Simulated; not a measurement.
# BaSnAg2S4, r2SCAN: a self-consistent calculation at fixed positions

Program: an electronic-structure code (development build), plane waves with its own PAW datasets. The cell matches entry 1509717 of the Crystallography Open Database, at 0.982 times its volume per atom.

## Input

Lengths are in Å, energies in eV and positions fractional. Keys for the starting density, mixing and convergence are left out.

```yaml
crystal:
  lattice:
    - [-3.542429, 4.034503, 3.406737]
    - [3.542429, -4.034503, 3.406737]
    - [3.542429, 4.034503, -3.406737]
  atoms:
    - { symbol: Ba, position: [0.0, 0.0, 0.0] }
    - { symbol: Sn, position: [0.5, 0.0, 0.5] }
    - { symbol: Ag, position: [0.2041, 0.5, 0.7041] }
    - { symbol: Ag, position: [0.7959, 0.5, 0.2959] }
    - { symbol: S, position: [0.5335, 0.3959, 0.5262] }
    - { symbol: S, position: [0.8697, 0.0073, 0.4738] }
    - { symbol: S, position: [0.4665, 0.9927, 0.8624] }
    - { symbol: S, position: [0.1303, 0.6041, 0.1376] }
kpoints:
  mp_grid: { grid: [4, 4, 4], shift: [0.5, 0.5, 0.5] }
magnetization:
  spin_polarized: false
scf:
  occupations: { method: fermi_dirac }
  lower_state_search: "off"
hamiltonian:
  pseudopotentials: { kind: paw }
  xc: r2scan
basis:
  ecutwfc: 500
```

## Result

- Free energy: -30841.6278 eV per cell, -3855.2035 eV per atom (its zero depends on the PAW datasets)
- Energy extrapolated to zero smearing: -30841.6277 eV per cell
- Valence electrons: 86
- k-points at the start of the run: 17
- Spin: not polarised

Electrons near each atom are the smooth valence density's integral over a sphere (radii in Å: Ba 1.40, Sn 1.40, Ag 1.40, S 1.32). The spheres may overlap, only waves up to 11 Å⁻¹ are summed, and the values aren't ionic charges.

| Atom | Electrons |
|---|---|
| Ba 1 | 7.32 |
| Sn 2 | 12.45 |
| Ag 3 | 18.05 |
| Ag 4 | 18.05 |
| S 5 | 5.42 |
| S 6 | 5.42 |
| S 7 | 5.42 |
| S 8 | 5.42 |

Long-wave Fourier components of the smooth valence density, as its integral over the cell times exp(-iG·r), in electrons:

| h k l | d, Å | Re | Im |
|---|---|---|---|
| 0 0 1 | 5.324 | -17.2 | 0.00 |
| 1 -1 0 | 5.324 | -17.2 | 0.00 |
| 0 1 -1 | 5.206 | 1.99 | 0.00 |
| 1 0 0 | 5.206 | 1.99 | 0.00 |
| 0 1 0 | 4.911 | -13.2 | 0.00 |
| 1 0 -1 | 4.911 | -13.2 | 0.00 |
| 1 -1 1 | 4.035 | -17.9 | 0.00 |
| 1 -1 -1 | 3.542 | 31.3 | 0.00 |
| 1 1 -1 | 3.407 | 30.0 | 0.00 |
| 0 1 -2 | 3.117 | 33.1 | -8.73 |
| 1 0 1 | 3.117 | 33.1 | -8.73 |
| 1 -2 1 | 3.117 | 33.1 | -8.73 |
| 2 -1 0 | 3.117 | 33.1 | 8.73 |
| 0 1 1 | 2.929 | 3.58 | 5.55 |

This state isn't known to be the ground state.
